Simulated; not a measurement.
# Sn2Zn2, a composed functional: a self-consistent calculation at fixed positions

Program: an electronic-structure code (development build), plane waves with its own PAW datasets. The cell is a known structure type with other elements put in, at an estimated volume. It was generated, and needn't be a real material.

## Input

Lengths are in Å, energies in eV and positions fractional. Keys for the starting density, mixing and convergence are left out.

```yaml
crystal:
  lattice:
    - [2.18867, 3.790886, 0.0]
    - [-2.18867, 3.790886, 0.0]
    - [0.0, 0.0, 7.05674]
  atoms:
    - { symbol: Sn, position: [0.3333, 0.3334, 0.382] }
    - { symbol: Sn, position: [0.6666, 0.6667, 0.882] }
    - { symbol: Zn, position: [0.3333, 0.3334, 0.0] }
    - { symbol: Zn, position: [0.6666, 0.6667, 0.5] }
kpoints:
  mp_grid: { grid: [5, 5, 3], shift: [0.0, 0.0, 0.5] }
magnetization:
  spin_polarized: false
scf:
  occupations: { method: fermi_dirac }
  lower_state_search: "off"
hamiltonian:
  pseudopotentials: { kind: paw }
  xc: { exchange: r2scan, correlation: pbesol }
basis:
  ecutwfc: 500
```

## Result

- Free energy: -18754.7924 eV per cell, -4688.6981 eV per atom (its zero depends on the PAW datasets)
- Energy extrapolated to zero smearing: -18754.7280 eV per cell
- Valence electrons: 52
- k-points at the start of the run: 18
- Spin: not polarised

Electrons near each atom are the smooth valence density's integral over a sphere (radii in Å: Sn 1.40, Zn 1.40). The spheres may overlap, only waves up to 11 Å⁻¹ are summed, and the values aren't ionic charges.

| Atom | Electrons |
|---|---|
| Sn 1 | 12.18 |
| Sn 2 | 12.18 |
| Zn 3 | 11.26 |
| Zn 4 | 11.26 |

Long-wave Fourier components of the smooth valence density, as its integral over the cell times exp(-iG·r), in electrons:

| h k l | d, Å | Re | Im |
|---|---|---|---|
| 0 1 0 | 3.791 | -19.0 | 0.01 |
| 1 0 0 | 3.791 | -19.0 | -0.01 |
| 1 1 0 | 3.791 | -19.0 | 0.00 |
| 0 0 2 | 3.528 | 19.9 | 18.4 |
| 0 1 1 | 3.340 | -10.3 | -4.12 |
| 0 1 -1 | 3.340 | 10.3 | -4.13 |
| 1 0 1 | 3.340 | -10.3 | -4.13 |
| 1 0 -1 | 3.340 | 10.3 | -4.12 |
| 1 1 1 | 3.340 | 10.3 | 4.12 |
| 1 1 -1 | 3.340 | -10.3 | 4.12 |
| 0 1 2 | 2.583 | -8.32 | -7.04 |
| 0 1 -2 | 2.583 | -8.32 | 7.05 |
| 1 0 2 | 2.583 | -8.32 | -7.05 |
| 1 0 -2 | 2.583 | -8.32 | 7.04 |

This state isn't known to be the ground state.
